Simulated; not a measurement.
# AgY, a composed functional: a self-consistent calculation at fixed positions

Program: an electronic-structure code (development build), plane waves with its own PAW datasets. The cell is disordered. It was generated, and needn't be a real material.

## Input

Lengths are in Å, energies in eV and positions fractional. Keys for the starting density, mixing and convergence are left out.

```yaml
crystal:
  lattice:
    - [3.13034, -0.051616, -0.258999]
    - [0.150676, 3.50711, -0.793123]
    - [0.318687, -0.009674, 4.824329]
  atoms:
    - { symbol: Ag, position: [0.079315, 0.762189, 0.997801] }
    - { symbol: "Y", position: [0.688177, 0.404805, 0.436086] }
kpoints:
  mp_grid: { grid: [6, 5, 4], shift: [0.0, 0.0, 0.0] }
magnetization:
  spin_polarized: false
scf:
  occupations: { method: fermi_dirac, width: 0.0286 }
  lower_state_search: "off"
hamiltonian:
  pseudopotentials: { kind: paw }
  xc: { exchange: { rpw86: 0.5, rpbe: 0.5 }, correlation: pbe }
basis:
  ecutwfc: 420
```

## Result

- Free energy: -11488.8114 eV per cell, -5744.4057 eV per atom (its zero depends on the PAW datasets)
- Energy extrapolated to zero smearing: -11488.8088 eV per cell
- Valence electrons: 30
- k-points at the start of the run: 62
- Spin: not polarised

Electrons near each atom are the smooth valence density's integral over a sphere (radii in Å: Ag 1.40, Y 1.40). The spheres may overlap, only waves up to 11 Å⁻¹ are summed, and the values aren't ionic charges.

| Atom | Electrons |
|---|---|
| Ag 1 | 18.05 |
| Y 2 | 8.87 |

Long-wave Fourier components of the smooth valence density, as the integral over the cell of the density times exp(-iG·r), in electrons:

| h k l | d, Å | Re | Im |
|---|---|---|---|
| 0 0 1 | 4.717 | 8.81 | -2.82 |
| 0 1 0 | 3.508 | -3.97 | 10.5 |
| 0 1 -1 | 3.166 | 6.56 | 14.1 |
| 1 0 0 | 3.138 | 9.44 | -1.27 |
| 1 0 -1 | 2.622 | 9.73 | -9.86 |
| 1 0 1 | 2.604 | 13.0 | -8.25 |
| 0 1 1 | 2.560 | 3.04 | 14.6 |
| 1 1 0 | 2.389 | 8.83 | 6.51 |
| 0 0 2 | 2.359 | 12.8 | 3.08 |
| 1 -1 0 | 2.292 | -4.80 | -12.6 |
| 1 1 -1 | 2.277 | 3.36 | 11.2 |
| 0 1 -2 | 2.192 | -2.45 | 9.96 |
| 1 -1 1 | 2.183 | -4.32 | -5.20 |
| 1 1 1 | 2.010 | 1.56 | 7.62 |

This state isn't known to be the ground state.
